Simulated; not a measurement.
# Ti10B4Si2, PBE: a self-consistent calculation at fixed positions

Program: an electronic-structure code (development build), plane waves with its own PAW datasets. The cell is a known structure type with other elements put in, then strained and with its atoms displaced. It was generated, and needn't be a real material.

## Input

Lengths are in Å, energies in eV and positions fractional. Keys for the starting density, mixing and convergence are left out.

```yaml
crystal:
  lattice:
    - [0.10607, 5.873648, 0.001368]
    - [5.944724, 0.10607, -0.024522]
    - [3.047938, 2.988601, -5.437158]
  atoms:
    - { symbol: Ti, position: [0.83196, 0.323581, 0.702683] }
    - { symbol: Ti, position: [0.316178, 0.503996, 0.662353] }
    - { symbol: Ti, position: [0.46652, 0.013619, 0.723067] }
    - { symbol: Ti, position: [0.016749, 0.804575, 0.739323] }
    - { symbol: Ti, position: [0.71475, 0.577532, 0.233369] }
    - { symbol: Ti, position: [0.213473, 0.736339, 0.27401] }
    - { symbol: Ti, position: [0.014551, 0.161522, 0.274206] }
    - { symbol: Ti, position: [0.49065, 0.024426, 0.286479] }
    - { symbol: Ti, position: [0.999948, 0.986526, 0.017639] }
    - { symbol: Ti, position: [0.470618, 0.520412, 0.00456] }
    - { symbol: B, position: [0.843195, 0.349701, 0.03443] }
    - { symbol: B, position: [0.422257, 0.119233, 0.984447] }
    - { symbol: B, position: [0.121427, 0.646847, 0.987913] }
    - { symbol: B, position: [0.629252, 0.920152, 0.959947] }
    - { symbol: Si, position: [0.257253, 0.254224, 0.482324] }
    - { symbol: Si, position: [0.765092, 0.716606, 0.484041] }
kpoints:
  mp_grid: { grid: [4, 4, 4], shift: [0.5, 0.0, 0.0] }
magnetization:
  spin_polarized: false
scf:
  occupations: { method: fermi_dirac }
  lower_state_search: "off"
hamiltonian:
  pseudopotentials: { kind: paw }
  xc: pbe
basis:
  ecutwfc: 420
```

## Result

- Free energy: -26895.1534 eV per cell, -1680.9471 eV per atom (its zero depends on the PAW datasets)
- Energy extrapolated to zero smearing: -26894.8970 eV per cell
- Valence electrons: 140
- k-points at the start of the run: 32
- Spin: not polarised

Electrons near each atom are the smooth valence density's integral over a sphere (radii in Å: Ti 1.40, B 1.15, Si 1.40). The spheres may overlap, only waves up to 11 Å⁻¹ are summed, and the values aren't ionic charges.

| Atom | Electrons |
|---|---|
| Ti 1 | 11.50 |
| Ti 2 | 11.31 |
| Ti 3 | 11.54 |
| Ti 4 | 11.61 |
| Ti 5 | 11.63 |
| Ti 6 | 11.69 |
| Ti 7 | 11.33 |
| Ti 8 | 11.59 |
| Ti 9 | 11.78 |
| Ti 10 | 11.36 |
| B 11 | 2.99 |
| B 12 | 3.41 |
| B 13 | 3.29 |
| B 14 | 3.36 |
| Si 15 | 4.16 |
| Si 16 | 4.16 |

Long-wave Fourier components of the smooth valence density, as its integral over the cell times exp(-iG·r), in electrons:

| h k l | d, Å | Re | Im |
|---|---|---|---|
| 0 0 1 | 5.425 | 9.22 | -3.10 |
| 0 1 1 | 5.230 | 6.34 | -0.39 |
| 0 1 0 | 5.193 | 4.82 | 6.10 |
| 1 0 0 | 5.165 | 0.71 | -5.98 |
| 1 0 1 | 5.162 | 2.46 | 4.26 |
| 1 1 1 | 4.253 | -3.65 | 0.17 |
| 1 -1 0 | 4.103 | -2.09 | -4.64 |
| 1 1 2 | 3.356 | 9.52 | 2.17 |
| 1 1 0 | 3.338 | 15.0 | -2.67 |
| 1 -1 -1 | 3.282 | 12.4 | 4.30 |
| 1 -1 1 | 3.263 | 13.4 | -8.65 |
| 0 1 2 | 3.101 | -9.38 | 8.29 |
| 1 0 -1 | 3.080 | 0.00 | 3.43 |
| 1 0 2 | 3.079 | -1.70 | -0.56 |

This state isn't known to be the ground state.
